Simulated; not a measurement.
# Ru2TbGe2, r2SCAN: a self-consistent calculation at fixed positions

Program: an electronic-structure code (development build), plane waves with its own PAW datasets. The cell is a known structure type with other elements put in, at an estimated volume. It was generated, and needn't be a real material.

## Input

Lengths are in Å, energies in eV and positions fractional. Keys for the starting density, mixing and convergence are left out.

```yaml
crystal:
  lattice:
    - [0.0, 4.266789, 0.0]
    - [4.266789, 0.0, 0.0]
    - [2.133395, 2.133395, -4.913891]
  atoms:
    - { symbol: Ru, position: [0.75, 0.25, 0.5] }
    - { symbol: Ru, position: [0.25, 0.75, 0.5] }
    - { symbol: Tb, position: [0.0, 0.0, 0.0] }
    - { symbol: Ge, position: [0.371, 0.371, 0.258] }
    - { symbol: Ge, position: [0.629, 0.629, 0.742] }
kpoints:
  mp_grid: { grid: [5, 5, 4], shift: [0.5, 0.5, 0.0] }
magnetization:
  spin_polarized: false
scf:
  occupations: { method: methfessel_paxton, width: 0.0838 }
hamiltonian:
  pseudopotentials: { kind: paw }
  xc: r2scan
basis:
  ecutwfc: 500
```

## Result

- Free energy: -30341.8411 eV per cell, -6068.3682 eV per atom (its zero depends on the PAW datasets)
- Energy extrapolated to zero smearing: -30341.8437 eV per cell
- Valence electrons: 79
- k-points at the start of the run: 33
- Spin: not polarised

Electrons near each atom are the smooth valence density's integral over a sphere (radii in Å: Ru 1.40, Tb 1.40, Ge 1.40). The spheres may overlap, only waves up to 11 Å⁻¹ are summed, and the values aren't ionic charges.

| Atom | Electrons |
|---|---|
| Ru 1 | 15.38 |
| Ru 2 | 15.38 |
| Tb 3 | 16.66 |
| Ge 4 | 13.53 |
| Ge 5 | 13.53 |

Long-wave Fourier components of the smooth valence density, as its integral over the cell times exp(-iG·r), in electrons:

| h k l | d, Å | Re | Im |
|---|---|---|---|
| 0 0 1 | 4.914 | -12.3 | 0.00 |
| 0 1 0 | 3.914 | -1.48 | 0.00 |
| 0 1 1 | 3.914 | -1.48 | 0.00 |
| 1 0 0 | 3.914 | -1.48 | 0.00 |
| 1 0 1 | 3.914 | -1.48 | 0.00 |
| 1 1 1 | 3.017 | 11.5 | 0.00 |
| 1 -1 0 | 3.017 | 11.6 | 0.00 |
| 0 1 2 | 2.598 | 23.7 | 0.00 |
| 1 0 2 | 2.598 | 23.7 | 0.00 |
| 1 0 -1 | 2.598 | 23.7 | 0.00 |
| 0 1 -1 | 2.598 | 23.7 | 0.00 |
| 1 1 0 | 2.571 | 25.7 | 0.00 |
| 1 1 2 | 2.571 | 25.7 | 0.00 |
| 1 -1 1 | 2.571 | 25.7 | 0.00 |

A later search on this cell and these settings reached a state 3.2 meV per atom lower, so the state above isn't the ground state.
